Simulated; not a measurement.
# N, PBE: a self-consistent calculation at fixed positions

Program: an electronic-structure code (development build), plane waves with its own PAW datasets. The system is an isolated atom, molecule or cluster in a periodic box.

## Input

Lengths are in Å, energies in eV and positions fractional. Keys for the starting density, mixing and convergence are left out.

```yaml
crystal:
  lattice:
    - [8.294389, 0.0, 0.0]
    - [0.0, 9.282681, 0.0]
    - [0.0, 0.0, 5.77795]
  atoms:
    - { symbol: "N", position: [0.850426, 0.072396, 0.52067] }
kpoints:
  mp_grid: { grid: [1, 1, 1], shift: [0.0, 0.0, 0.0] }
magnetization:
  spin_polarized: false
scf:
  occupations: { method: fermi_dirac }
  lower_state_search: "off"
hamiltonian:
  pseudopotentials: { kind: paw }
  xc: pbe
basis:
  ecutwfc: 420
```

## Result

- Free energy: -376.0142 eV per cell, -376.0142 eV per atom (its zero depends on the PAW datasets)
- Energy extrapolated to zero smearing: -375.8063 eV per cell
- Valence electrons: 5
- k-points at the start of the run: 1
- Spin: not polarised

Electrons near each atom are the smooth valence density's integral over a sphere (radii in Å: N 1.02). The spheres may overlap, only waves up to 11 Å⁻¹ are summed, and the values aren't ionic charges.

| Atom | Electrons |
|---|---|
| N 1 | 3.99 |

Long-wave Fourier components of the smooth valence density, as its integral over the cell times exp(-iG·r), in electrons:

| h k l | d, Å | Re | Im |
|---|---|---|---|
| 0 1 0 | 9.283 | 4.25 | -2.08 |
| 1 0 0 | 8.294 | 2.75 | 3.77 |
| 1 1 0 | 6.185 | 3.92 | 2.06 |
| 1 -1 0 | 6.185 | 0.78 | 4.36 |
| 0 0 1 | 5.778 | -4.32 | 0.56 |
| 0 1 1 | 4.905 | -3.45 | 2.29 |
| 0 1 -1 | 4.905 | -3.93 | 1.32 |
| 1 0 1 | 4.741 | -2.82 | -2.96 |
| 1 0 -1 | 4.741 | -1.96 | -3.59 |
| 0 2 0 | 4.641 | 2.49 | -3.20 |
| 1 1 1 | 4.222 | -3.65 | -1.35 |
| 1 1 -1 | 4.222 | -3.18 | -2.24 |
| 1 -1 1 | 4.222 | -1.17 | -3.71 |
| 1 -1 -1 | 4.222 | -0.18 | -3.89 |

This state isn't known to be the ground state.
